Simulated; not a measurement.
# La4Co2Si4, PBE: a self-consistent calculation at fixed positions

Program: an electronic-structure code (development build), plane waves with its own PAW datasets. The cell is a known structure type with other elements put in, then strained and with its atoms displaced. It was generated, and needn't be a real material.

## Input

Lengths are in Å, energies in eV and positions fractional. Keys for the starting density, mixing and convergence are left out.

```yaml
crystal:
  lattice:
    - [0.046169, 4.201608, 0.016424]
    - [5.338545, -2.043093, -0.198947]
    - [-0.075939, 2.061646, -9.860885]
  atoms:
    - { symbol: La, position: [0.994648, 0.672228, 0.675177] }
    - { symbol: La, position: [0.990359, 0.321645, 0.327686] }
    - { symbol: Co, position: [0.283978, 0.92321, 0.367369] }
    - { symbol: Co, position: [0.73013, 0.085387, 0.631875] }
    - { symbol: Si, position: [0.502261, 0.863205, 0.878218] }
    - { symbol: Si, position: [0.49781, 0.129852, 0.12668] }
    - { symbol: Si, position: [0.362106, 0.280642, 0.565215] }
    - { symbol: Si, position: [0.641797, 0.737849, 0.433567] }
    - { symbol: La, position: [0.194197, 0.267102, 0.892502] }
    - { symbol: La, position: [0.820499, 0.728691, 0.105371] }
kpoints:
  mp_grid: { grid: [5, 4, 2], shift: [0.5, 0.5, 0.0] }
magnetization:
  spin_polarized: false
scf:
  occupations: { method: fermi_dirac }
  lower_state_search: "off"
hamiltonian:
  pseudopotentials: { kind: paw }
  xc: pbe
basis:
  ecutwfc: 420
```

## Result

- Free energy: -37801.3533 eV per cell, -3780.1353 eV per atom (its zero depends on the PAW datasets)
- Energy extrapolated to zero smearing: -37801.1709 eV per cell
- Valence electrons: 94
- k-points at the start of the run: 20
- Spin: not polarised

Electrons near each atom are the smooth valence density's integral over a sphere (radii in Å: La 1.40, Co 1.39, Si 1.40). The spheres may overlap, only waves up to 11 Å⁻¹ are summed, and the values aren't ionic charges.

| Atom | Electrons |
|---|---|
| La 1 | 8.29 |
| La 2 | 8.29 |
| Co 3 | 16.60 |
| Co 4 | 16.56 |
| Si 5 | 3.31 |
| Si 6 | 3.32 |
| Si 7 | 3.33 |
| Si 8 | 3.34 |
| La 9 | 8.27 |
| La 10 | 8.28 |

Long-wave Fourier components of the smooth valence density, as its integral over the cell times exp(-iG·r), in electrons:

| h k l | d, Å | Re | Im |
|---|---|---|---|
| 0 0 1 | 9.866 | -17.3 | 0.03 |
| 0 1 0 | 5.362 | 21.1 | -0.76 |
| 0 0 2 | 4.933 | -4.26 | 0.21 |
| 0 1 1 | 4.763 | -5.33 | 0.09 |
| 0 1 -1 | 4.662 | -20.5 | 1.45 |
| 1 0 1 | 3.865 | -11.8 | 0.14 |
| 1 0 0 | 3.863 | 4.94 | 0.58 |
| 1 -1 0 | 3.822 | -12.3 | -0.22 |
| 1 -1 1 | 3.797 | 5.50 | 0.09 |
| 0 1 2 | 3.678 | -0.43 | 0.82 |
| 0 1 -2 | 3.585 | 0.52 | -0.55 |
| 1 0 2 | 3.382 | 27.6 | -1.53 |
| 1 0 -1 | 3.378 | 14.0 | -1.23 |
| 1 -1 -1 | 3.369 | 28.1 | -1.50 |

This state isn't known to be the ground state.
